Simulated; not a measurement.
# Ca2Bi4, r2SCAN: a self-consistent calculation at fixed positions

Program: an electronic-structure code (development build), plane waves with its own PAW datasets. The cell is strained, with displaced atoms. It was generated, and needn't be a real material.

## Input

Lengths are in Å, energies in eV and positions fractional. Keys for the starting density, mixing and convergence are left out.

```yaml
crystal:
  lattice:
    - [4.628931, 0.011376, 0.029487]
    - [2.293795, -8.329831, -0.016154]
    - [-0.028958, -0.016699, -4.571504]
  atoms:
    - { symbol: Ca, position: [0.068684, 0.805594, 0.748676] }
    - { symbol: Ca, position: [0.010968, 0.165336, 0.232759] }
    - { symbol: Bi, position: [0.372615, 0.14339, 0.760184] }
    - { symbol: Bi, position: [0.569296, 0.865403, 0.188706] }
    - { symbol: Bi, position: [0.742327, 0.506449, 0.714764] }
    - { symbol: Bi, position: [0.18763, 0.522494, 0.257818] }
kpoints:
  mp_grid: { grid: [4, 2, 4], shift: [0.5, 0.0, 0.0] }
magnetization:
  spin_polarized: false
scf:
  occupations: { method: gaussian, width: 0.0427 }
  lower_state_search: "off"
hamiltonian:
  pseudopotentials: { kind: paw }
  xc: r2scan
basis:
  ecutwfc: 500
```

## Result

- Free energy: -53289.7827 eV per cell, -8881.6304 eV per atom (its zero depends on the PAW datasets)
- Energy extrapolated to zero smearing: -53289.7823 eV per cell
- Valence electrons: 80
- k-points at the start of the run: 16
- Spin: not polarised

Electrons near each atom are the smooth valence density's integral over a sphere (radii in Å: Ca 1.40, Bi 1.40). The spheres may overlap, only waves up to 11 Å⁻¹ are summed, and the values aren't ionic charges.

| Atom | Electrons |
|---|---|
| Ca 1 | 8.47 |
| Ca 2 | 8.55 |
| Bi 3 | 13.01 |
| Bi 4 | 12.96 |
| Bi 5 | 12.87 |
| Bi 6 | 12.89 |

Long-wave Fourier components of the smooth valence density, as its integral over the cell times exp(-iG·r), in electrons:

| h k l | d, Å | Re | Im |
|---|---|---|---|
| 0 1 0 | 8.335 | -1.89 | 2.68 |
| 0 0 1 | 4.571 | 2.67 | 0.60 |
| 1 0 0 | 4.465 | -0.04 | -6.07 |
| 1 1 0 | 4.454 | -15.3 | -4.95 |
| 0 2 0 | 4.168 | 7.94 | -5.22 |
| 0 1 1 | 4.020 | 9.97 | 0.61 |
| 0 1 -1 | 3.996 | 2.18 | 2.44 |
| 1 -1 0 | 3.565 | -2.24 | -2.70 |
| 1 2 0 | 3.548 | -12.8 | -0.56 |
| 1 0 -1 | 3.217 | 2.10 | 2.35 |
| 1 1 -1 | 3.207 | -6.29 | -2.89 |
| 1 1 1 | 3.174 | 0.01 | 2.15 |
| 1 0 1 | 3.172 | -7.40 | -3.41 |
| 0 2 1 | 3.091 | 2.33 | -0.22 |

This state isn't known to be the ground state.
